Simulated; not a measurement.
# Ce2Zn4Mg2, PBE +U: a self-consistent calculation at fixed positions

Program: an electronic-structure code (development build), plane waves with its own PAW datasets. The cell matches entry 2214423 of the Crystallography Open Database, at 0.981 times its volume per atom.

## Input

Lengths are in Å, energies in eV and positions fractional. Keys for the starting density, mixing and convergence are left out.

```yaml
crystal:
  lattice:
    - [3.4950414, 6.99008281, 3.4950414]
    - [3.4950414, 0.0, 3.4950414]
    - [-3.4950414, 0.0, 3.4950414]
  atoms:
    - { symbol: Ce, position: [0.0, 0.0, 0.0], spin: 1.0 }
    - { symbol: Ce, position: [0.5, 0.0, 0.5], spin: 1.0 }
    - { symbol: Zn, position: [0.25, 0.25, 0.0] }
    - { symbol: Zn, position: [0.75, 0.25, 0.5] }
    - { symbol: Zn, position: [0.25, 0.75, 0.5] }
    - { symbol: Zn, position: [0.75, 0.75, 0.0] }
    - { symbol: Mg, position: [0.0, 0.5, 0.5] }
    - { symbol: Mg, position: [0.5, 0.5, 0.0] }
kpoints:
  mp_grid: { grid: [3, 5, 4], shift: [0.0, 0.5, 0.5] }
magnetization:
  spin_polarized: true
scf:
  occupations: { method: fermi_dirac }
hamiltonian:
  pseudopotentials: { kind: paw }
  xc: pbe
  hubbard:
    projectors: all-electron-ortho-atomic
    sites: [{ species: Ce, l: f, u_eff: 4.8 }]
basis:
  ecutwfc: 420
```

## Result

- Free energy: -30276.1397 eV per cell, -3784.5175 eV per atom (its zero depends on the PAW datasets)
- Energy extrapolated to zero smearing: -30276.0869 eV per cell
- Valence electrons: 92
- k-points at the start of the run: 16
- Spin: collinear
- Total spin moment of the cell: about 2.2 μB

Electrons near each atom are the smooth valence density's integral over a sphere (radii in Å: Ce 1.40, Zn 1.40, Mg 1.40). The spheres may overlap, only waves up to 11 Å⁻¹ are summed, and the values aren't ionic charges. The spin moments are the program's own, from other spheres that don't overlap.

| Atom | Electrons | Spin moment, μB |
|---|---|---|
| Ce 1 | 9.33 | 0.98 |
| Ce 2 | 9.33 | 0.98 |
| Zn 3 | 11.20 | 0.01 |
| Zn 4 | 11.20 | 0.01 |
| Zn 5 | 11.20 | 0.01 |
| Zn 6 | 11.20 | 0.01 |
| Mg 7 | 8.86 | 0.00 |
| Mg 8 | 8.86 | 0.00 |

Long-wave Fourier components of the smooth valence density, as its integral over the cell times exp(-iG·r), in electrons:

| h k l | d, Å | Re | Im |
|---|---|---|---|
| 0 1 0 | 4.036 | -2.41 | 0.00 |
| 1 0 1 | 4.036 | -2.42 | 0.00 |
| 1 0 -1 | 4.036 | -2.42 | 0.00 |
| 2 1 0 | 4.036 | -2.41 | 0.00 |
| 2 0 0 | 3.495 | -9.94 | 0.00 |
| 1 1 1 | 3.495 | -9.97 | 0.00 |
| 1 1 -1 | 3.495 | -9.97 | 0.00 |
| 1 -1 1 | 2.471 | 48.8 | 0.00 |
| 1 -1 -1 | 2.471 | 48.8 | 0.00 |
| 3 1 1 | 2.471 | 48.8 | 0.00 |
| 3 1 -1 | 2.471 | 48.8 | 0.00 |
| 0 0 2 | 2.471 | 48.8 | 0.00 |
| 2 2 0 | 2.471 | 48.8 | 0.00 |
| 2 -1 0 | 2.108 | -8.00 | 0.00 |

This state isn't known to be the ground state. An open f shell has many self-consistent states, and a run often ends in a higher one.
